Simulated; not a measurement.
# IrV, a composed functional: a self-consistent calculation at fixed positions

Program: an electronic-structure code (development build), plane waves with its own PAW datasets. The cell is a known structure type with other elements put in, at an estimated volume. It was generated, and needn't be a real material.

## Input

Lengths are in Å, energies in eV and positions fractional. Keys for the starting density, mixing and convergence are left out.

```yaml
crystal:
  lattice:
    - [3.010769, 0.0, 0.0]
    - [0.0, 3.010769, 0.0]
    - [0.0, 0.0, 3.010769]
  atoms:
    - { symbol: Ir, position: [0.0, 0.0, 0.0] }
    - { symbol: V, position: [0.5, 0.5, 0.5] }
kpoints:
  mp_grid: { grid: [6, 6, 6], shift: [0.0, 0.0, 0.0] }
magnetization:
  spin_polarized: false
scf:
  occupations: { method: fermi_dirac }
  lower_state_search: "off"
hamiltonian:
  pseudopotentials: { kind: paw }
  xc: { exchange: r2scan, correlation: pbesol }
basis:
  ecutwfc: 500
```

## Result

- Free energy: -14882.9838 eV per cell, -7441.4919 eV per atom (its zero depends on the PAW datasets)
- Energy extrapolated to zero smearing: -14882.9161 eV per cell
- Valence electrons: 30
- k-points at the start of the run: 20
- Spin: not polarised

Electrons near each atom are the smooth valence density's integral over a sphere (radii in Å: Ir 1.40, V 1.40). The spheres may overlap, only waves up to 11 Å⁻¹ are summed, and the values aren't ionic charges.

| Atom | Electrons |
|---|---|
| Ir 1 | 16.26 |
| V 2 | 12.59 |

Long-wave Fourier components of the smooth valence density, as the integral over the cell of the density times exp(-iG·r), in electrons:

| h k l | d, Å | Re | Im |
|---|---|---|---|
| 0 0 1 | 3.011 | 1.66 | 0.00 |
| 0 1 0 | 3.011 | 1.66 | 0.00 |
| 1 0 0 | 3.011 | 1.66 | 0.00 |
| 0 1 1 | 2.129 | 12.4 | 0.00 |
| 0 1 -1 | 2.129 | 12.4 | 0.00 |
| 1 0 1 | 2.129 | 12.4 | 0.00 |
| 1 0 -1 | 2.129 | 12.4 | 0.00 |
| 1 1 0 | 2.129 | 12.4 | 0.00 |
| 1 -1 0 | 2.129 | 12.4 | 0.00 |
| 1 1 1 | 1.738 | -0.51 | 0.00 |
| 1 1 -1 | 1.738 | -0.51 | 0.00 |
| 1 -1 1 | 1.738 | -0.51 | 0.00 |
| 1 -1 -1 | 1.738 | -0.51 | 0.00 |
| 0 0 2 | 1.505 | 6.61 | 0.00 |

This state isn't known to be the ground state.
